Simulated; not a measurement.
# CO, revPBE0: a self-consistent calculation at fixed positions

Program: an electronic-structure code (development build), plane waves with its own PAW datasets. The system is an isolated atom, molecule or cluster in a periodic box.

## Input

Lengths are in Å, energies in eV and positions fractional. Keys for the starting density, mixing and convergence are left out.

```yaml
crystal:
  lattice:
    - [10.040417, 0.0, 0.0]
    - [0.0, 9.833573, 0.0]
    - [0.0, 0.0, 9.482043]
  atoms:
    - { symbol: C, position: [0.455199142, 0.471896911, 0.533417875], spin: 2.0 }
    - { symbol: O, position: [0.544800858, 0.528103089, 0.466582125], spin: 0.0 }
kpoints:
  mp_grid: { grid: [1, 1, 1], shift: [0, 0, 0] }
magnetization:
  spin_polarized: true
scf:
  occupations: { method: fermi_dirac }
hamiltonian:
  pseudopotentials: { kind: paw }
  xc: revpbe0
basis:
  ecutwfc: 420
```

## Result

- Free energy: -817.8709 eV per cell, -408.9354 eV per atom (its zero depends on the PAW datasets)
- Valence electrons: 10
- k-points at the start of the run: 1
- Spin: collinear, with every site's spin moment under 0.01 μB

Electrons near each atom are the smooth valence density's integral over a sphere (radii in Å: C 1.06, O 0.95). The spheres may overlap, only waves up to 11 Å⁻¹ are summed, and the values aren't ionic charges.

| Atom | Electrons |
|---|---|
| C 1 | 4.19 |
| O 2 | 5.83 |

Long-wave Fourier components of the smooth valence density, as its integral over the cell times exp(-iG·r), in electrons:

| h k l | d, Å | Re | Im |
|---|---|---|---|
| 1 0 0 | 10.040 | -9.18 | 0.59 |
| 0 1 0 | 9.834 | -9.41 | 0.37 |
| 0 0 1 | 9.482 | -9.32 | -0.44 |
| 1 1 0 | 7.025 | 8.16 | -0.96 |
| 1 -1 0 | 7.025 | 9.14 | -0.22 |
| 1 0 1 | 6.894 | 9.14 | -0.15 |
| 1 0 -1 | 6.894 | 7.98 | -1.03 |
| 0 1 1 | 6.826 | 9.14 | 0.07 |
| 0 1 -1 | 6.826 | 8.41 | -0.81 |
| 1 1 1 | 5.645 | -8.49 | 0.52 |
| 1 1 -1 | 5.645 | -6.75 | 1.39 |
| 1 -1 1 | 5.645 | -8.74 | -0.22 |
| 1 -1 -1 | 5.645 | -8.32 | 0.66 |
| 2 0 0 | 5.020 | 7.08 | -1.17 |

This state isn't known to be the ground state.
